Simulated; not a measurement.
# Sr4Pd7Rh, r2SCAN: a self-consistent calculation at fixed positions

Program: an electronic-structure code (development build), plane waves with its own PAW datasets. The cell is a crystal's, with a point defect. It was generated, and needn't be a real material.

## Input

Lengths are in Å, energies in eV and positions fractional. Keys for the starting density, mixing and convergence are left out.

```yaml
crystal:
  lattice:
    - [-2.288486, 3.664454, 3.927183]
    - [6.88208, 3.673049, 3.928853]
    - [2.295365, 3.664681, -3.923385]
  atoms:
    - { symbol: Sr, position: [0.295326, 0.012385, 0.149483] }
    - { symbol: Sr, position: [0.751261, 0.495671, 0.234477] }
    - { symbol: Sr, position: [0.204099, 0.478876, 0.770987] }
    - { symbol: Sr, position: [0.747202, 0.991296, 0.820396] }
    - { symbol: Pd, position: [0.729616, 0.164781, 0.1541] }
    - { symbol: Rh, position: [0.191256, 0.640638, 0.18491] }
    - { symbol: Pd, position: [0.113006, 0.183079, 0.587324] }
    - { symbol: Pd, position: [0.569365, 0.672536, 0.642843] }
    - { symbol: Pd, position: [0.801296, 0.316372, 0.760383] }
    - { symbol: Pd, position: [0.27683, 0.819834, 0.747611] }
    - { symbol: Pd, position: [0.269105, 0.353143, 0.392027] }
    - { symbol: Pd, position: [0.881763, 0.844701, 0.362122] }
kpoints:
  mp_grid: { grid: [4, 3, 4], shift: [0.5, 0.5, 0.5] }
magnetization:
  spin_polarized: false
scf:
  occupations: { method: fermi_dirac }
  lower_state_search: "off"
hamiltonian:
  pseudopotentials: { kind: paw }
  xc: r2scan
basis:
  ecutwfc: 500
```

## Result

- Free energy: -69536.0076 eV per cell, -5794.6673 eV per atom (its zero depends on the PAW datasets)
- Energy extrapolated to zero smearing: -69535.8715 eV per cell
- Valence electrons: 183
- k-points at the start of the run: 24
- Spin: not polarised

Electrons near each atom are the smooth valence density's integral over a sphere (radii in Å: Sr 1.40, Pd 1.40, Rh 1.40). The spheres may overlap, only waves up to 11 Å⁻¹ are summed, and the values aren't ionic charges.

| Atom | Electrons |
|---|---|
| Sr 1 | 8.07 |
| Sr 2 | 8.16 |
| Sr 3 | 8.14 |
| Sr 4 | 8.14 |
| Pd 5 | 17.40 |
| Rh 6 | 16.26 |
| Pd 7 | 17.76 |
| Pd 8 | 17.51 |
| Pd 9 | 17.47 |
| Pd 10 | 17.57 |
| Pd 11 | 17.82 |
| Pd 12 | 17.31 |

Long-wave Fourier components of the smooth valence density, as its integral over the cell times exp(-iG·r), in electrons:

| h k l | d, Å | Re | Im |
|---|---|---|---|
| 0 1 0 | 7.920 | -2.85 | -3.92 |
| 0 1 1 | 5.381 | 5.10 | 0.19 |
| 1 0 0 | 5.376 | 12.9 | -6.57 |
| 1 1 0 | 5.360 | 20.6 | -1.49 |
| 0 0 1 | 5.355 | -20.5 | 4.24 |
| 1 0 -1 | 4.545 | -7.80 | 21.9 |
| 0 2 0 | 3.960 | -29.6 | 2.17 |
| 1 -1 -1 | 3.959 | -32.8 | -2.14 |
| 1 1 -1 | 3.926 | -28.0 | -0.04 |
| 0 2 1 | 3.890 | 8.51 | -28.8 |
| 1 -1 0 | 3.884 | -5.26 | 22.6 |
| 1 2 0 | 3.867 | -1.55 | 8.88 |
| 0 1 -1 | 3.860 | 7.41 | 0.43 |
| 1 1 1 | 3.665 | 64.9 | 22.8 |

This state isn't known to be the ground state.
